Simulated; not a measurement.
# Yb4Bi4, r2SCAN: a self-consistent calculation at fixed positions

Program: an electronic-structure code (development build), plane waves with its own PAW datasets. The cell is disordered. It was generated, and needn't be a real material.

## Input

Lengths are in Å, energies in eV and positions fractional. Keys for the starting density, mixing and convergence are left out.

```yaml
crystal:
  lattice:
    - [6.020714, -0.006831, 1.082301]
    - [0.547248, 7.225089, -1.320901]
    - [-1.074124, -1.092889, 6.77891]
  atoms:
    - { symbol: Yb, position: [0.918115, 0.064205, 0.642109] }
    - { symbol: Yb, position: [0.125317, 0.654716, 0.758599] }
    - { symbol: Yb, position: [0.414502, 0.097352, 0.89533] }
    - { symbol: Yb, position: [0.167592, 0.647523, 0.252708] }
    - { symbol: Bi, position: [0.687522, 0.505418, 0.951374] }
    - { symbol: Bi, position: [0.587484, 0.922902, 0.252829] }
    - { symbol: Bi, position: [0.61536, 0.566677, 0.489241] }
    - { symbol: Bi, position: [0.217859, 0.24591, 0.366599] }
kpoints:
  mp_grid: { grid: [3, 3, 3], shift: [0.0, 0.0, 0.0] }
magnetization:
  spin_polarized: false
scf:
  occupations: { method: fermi_dirac, width: 0.0418 }
  lower_state_search: standard
hamiltonian:
  pseudopotentials: { kind: paw }
  xc: r2scan
basis:
  ecutwfc: 500
```

## Result

- Free energy: -104869.2519 eV per cell, -13108.6565 eV per atom (its zero depends on the PAW datasets)
- Energy extrapolated to zero smearing: -104869.2292 eV per cell
- Valence electrons: 156
- k-points at the start of the run: 14
- Spin: not polarised

Electrons near each atom are the smooth valence density's integral over a sphere (radii in Å: Yb 1.40, Bi 1.40). The spheres may overlap, only waves up to 11 Å⁻¹ are summed, and the values aren't ionic charges.

| Atom | Electrons |
|---|---|
| Yb 1 | 21.99 |
| Yb 2 | 21.99 |
| Yb 3 | 21.97 |
| Yb 4 | 21.98 |
| Bi 5 | 12.87 |
| Bi 6 | 12.88 |
| Bi 7 | 12.77 |
| Bi 8 | 12.91 |

Long-wave Fourier components of the smooth valence density, as its integral over the cell times exp(-iG·r), in electrons:

| h k l | d, Å | Re | Im |
|---|---|---|---|
| 0 1 0 | 6.916 | -0.53 | 13.2 |
| 0 0 1 | 6.530 | -5.12 | 10.6 |
| 1 0 0 | 6.108 | 3.44 | -19.9 |
| 0 1 -1 | 5.850 | -9.89 | -12.6 |
| 1 1 0 | 4.697 | -1.93 | 18.9 |
| 1 0 1 | 4.545 | -30.2 | 9.44 |
| 1 -1 0 | 4.468 | -14.8 | -5.35 |
| 1 0 -1 | 4.381 | -11.3 | -18.9 |
| 1 1 -1 | 4.246 | -18.4 | -16.1 |
| 1 -1 1 | 4.204 | -8.90 | -28.3 |
| 0 1 1 | 4.100 | 9.36 | 11.4 |
| 0 2 -1 | 3.608 | -21.3 | -15.3 |
| 1 1 1 | 3.490 | -22.0 | 17.7 |
| 0 2 0 | 3.458 | 18.1 | -63.2 |

This state isn't known to be the ground state.
